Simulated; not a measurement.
# Ho2Cs2Se6Zn2, a composed functional: a self-consistent calculation at fixed positions

Program: an electronic-structure code (development build), plane waves with its own PAW datasets. The cell is a slab in vacuum. It was generated, and needn't be a real material.

## Input

Lengths are in Å, energies in eV and positions fractional. Keys for the starting density, mixing and convergence are left out.

```yaml
crystal:
  lattice:
    - [10.917383, 0.0, 0.0]
    - [0.018621, 4.113489, 0.0]
    - [0.0, 0.0, 24.17665625]
  atoms:
    - { symbol: Ho, position: [0.002474, 0.033833, 0.35157881] }
    - { symbol: Ho, position: [0.500493, 0.014684, 0.35256437] }
    - { symbol: Cs, position: [0.747999, 0.033228, 0.52132961] }
    - { symbol: Cs, position: [0.249652, 0.534852, 0.50735475] }
    - { symbol: Se, position: [0.944755, 0.520663, 0.42729487] }
    - { symbol: Se, position: [0.439989, 0.038552, 0.59869203] }
    - { symbol: Se, position: [0.05687, 0.025918, 0.59775394] }
    - { symbol: Se, position: [0.554027, 0.526092, 0.42688045] }
    - { symbol: Se, position: [0.750747, 0.526311, 0.63749417] }
    - { symbol: Se, position: [0.248447, 0.029654, 0.38856882] }
    - { symbol: Zn, position: [0.74795, 0.524888, 0.37980581] }
    - { symbol: Zn, position: [0.246515, 0.0223, 0.64842119] }
kpoints:
  mp_grid: { grid: [2, 5, 1], shift: [0.5, 0.5, 0.0] }
magnetization:
  spin_polarized: false
scf:
  occupations: { method: fermi_dirac }
  lower_state_search: "off"
hamiltonian:
  pseudopotentials: { kind: paw }
  xc: { exchange: rpbe, correlation: pbe }
efield:
  axis: 3
  dipole_correction: true
basis:
  ecutwfc: 420
```

## Result

- Free energy: -73523.0067 eV per cell, -6126.9172 eV per atom (its zero depends on the PAW datasets)
- Energy extrapolated to zero smearing: -73522.1317 eV per cell
- Valence electrons: 180
- k-points at the start of the run: 5
- Spin: not polarised

Electrons near each atom are the smooth valence density's integral over a sphere (radii in Å: Ho 1.40, Cs 1.40, Se 1.40, Zn 1.40). The spheres may overlap, only waves up to 11 Å⁻¹ are summed, and the values aren't ionic charges.

| Atom | Electrons |
|---|---|
| Ho 1 | 18.92 |
| Ho 2 | 18.92 |
| Cs 3 | 6.70 |
| Cs 4 | 6.71 |
| Se 5 | 15.09 |
| Se 6 | 14.80 |
| Se 7 | 14.81 |
| Se 8 | 15.11 |
| Se 9 | 14.56 |
| Se 10 | 14.98 |
| Zn 11 | 11.16 |
| Zn 12 | 11.03 |

Long-wave Fourier components of the smooth valence density, as its integral over the cell times exp(-iG·r), in electrons:

| h k l | d, Å | Re | Im |
|---|---|---|---|
| 0 0 1 | 24.177 | -135 | -24.0 |
| 0 0 2 | 12.088 | 31.7 | 31.7 |
| 1 0 0 | 10.917 | 0.31 | -0.84 |
| 1 0 1 | 9.950 | 5.23 | 0.49 |
| 1 0 -1 | 9.950 | -5.52 | 0.05 |
| 1 0 2 | 8.102 | -8.94 | 0.70 |
| 1 0 -2 | 8.102 | 8.68 | 1.63 |
| 0 0 3 | 8.059 | 62.9 | -20.3 |
| 1 0 3 | 6.484 | 9.87 | -2.08 |
| 1 0 -3 | 6.484 | -9.59 | -3.30 |
| 0 0 4 | 6.044 | -96.0 | 1.94 |
| 2 0 0 | 5.459 | 16.5 | -1.13 |
| 2 0 1 | 5.325 | -12.6 | -28.4 |
| 2 0 -1 | 5.325 | -10.9 | 29.8 |

This state isn't known to be the ground state.
